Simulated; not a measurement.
# Li4K2Ni2, a composed functional: a self-consistent calculation at fixed positions

Program: an electronic-structure code (development build), plane waves with its own PAW datasets. The cell is a known structure type with other elements put in, at an estimated volume. It was generated, and needn't be a real material.

## Input

Lengths are in Å, energies in eV and positions fractional. Keys for the starting density, mixing and convergence are left out.

```yaml
crystal:
  lattice:
    - [3.935139, 0.0, 0.0]
    - [0.0, 3.935139, 0.0]
    - [0.0, 0.0, 8.165595]
  atoms:
    - { symbol: Li, position: [0.75, 0.25, 0.0] }
    - { symbol: Li, position: [0.25, 0.75, 0.0] }
    - { symbol: K, position: [0.25, 0.25, 0.6598] }
    - { symbol: K, position: [0.75, 0.75, 0.3402] }
    - { symbol: Ni, position: [0.25, 0.25, 0.0768] }
    - { symbol: Ni, position: [0.75, 0.75, 0.9232] }
    - { symbol: Li, position: [0.25, 0.25, 0.3188] }
    - { symbol: Li, position: [0.75, 0.75, 0.6812] }
kpoints:
  mp_grid: { grid: [5, 5, 3], shift: [0.5, 0.5, 0.0] }
magnetization:
  spin_polarized: false
scf:
  occupations: { method: fermi_dirac }
  lower_state_search: "off"
hamiltonian:
  pseudopotentials: { kind: paw }
  xc: { exchange: r2scan, correlation: pbe }
basis:
  ecutwfc: 500
```

## Result

- Free energy: -15586.2590 eV per cell, -1948.2824 eV per atom (its zero depends on the PAW datasets)
- Energy extrapolated to zero smearing: -15586.2053 eV per cell
- Valence electrons: 66
- k-points at the start of the run: 12
- Spin: not polarised

Electrons near each atom are the smooth valence density's integral over a sphere (radii in Å: Li 1.40, K 1.40, Ni 1.38). The spheres may overlap, only waves up to 11 Å⁻¹ are summed, and the values aren't ionic charges.

| Atom | Electrons |
|---|---|
| Li 1 | 4.14 |
| Li 2 | 4.14 |
| K 3 | 7.96 |
| K 4 | 7.96 |
| Ni 5 | 17.71 |
| Ni 6 | 17.71 |
| Li 7 | 3.18 |
| Li 8 | 3.18 |

Long-wave Fourier components of the smooth valence density, as its integral over the cell times exp(-iG·r), in electrons:

| h k l | d, Å | Re | Im |
|---|---|---|---|
| 0 0 1 | 8.166 | 25.3 | 0.00 |
| 0 0 2 | 4.083 | 13.8 | 0.00 |
| 0 1 1 | 3.545 | -7.68 | 0.00 |
| 0 1 -1 | 3.545 | 7.68 | 0.00 |
| 1 0 1 | 3.545 | -7.68 | 0.00 |
| 1 0 -1 | 3.545 | 7.68 | 0.00 |
| 0 1 2 | 2.833 | -27.9 | 0.00 |
| 0 1 -2 | 2.833 | 27.9 | 0.00 |
| 1 0 2 | 2.833 | -27.9 | 0.00 |
| 1 0 -2 | 2.833 | 27.9 | 0.00 |
| 1 1 0 | 2.783 | -35.6 | 0.00 |
| 1 -1 0 | 2.783 | 35.6 | 0.00 |
| 0 0 3 | 2.722 | 18.6 | 0.00 |
| 1 1 1 | 2.634 | -13.0 | 0.00 |

This state isn't known to be the ground state.
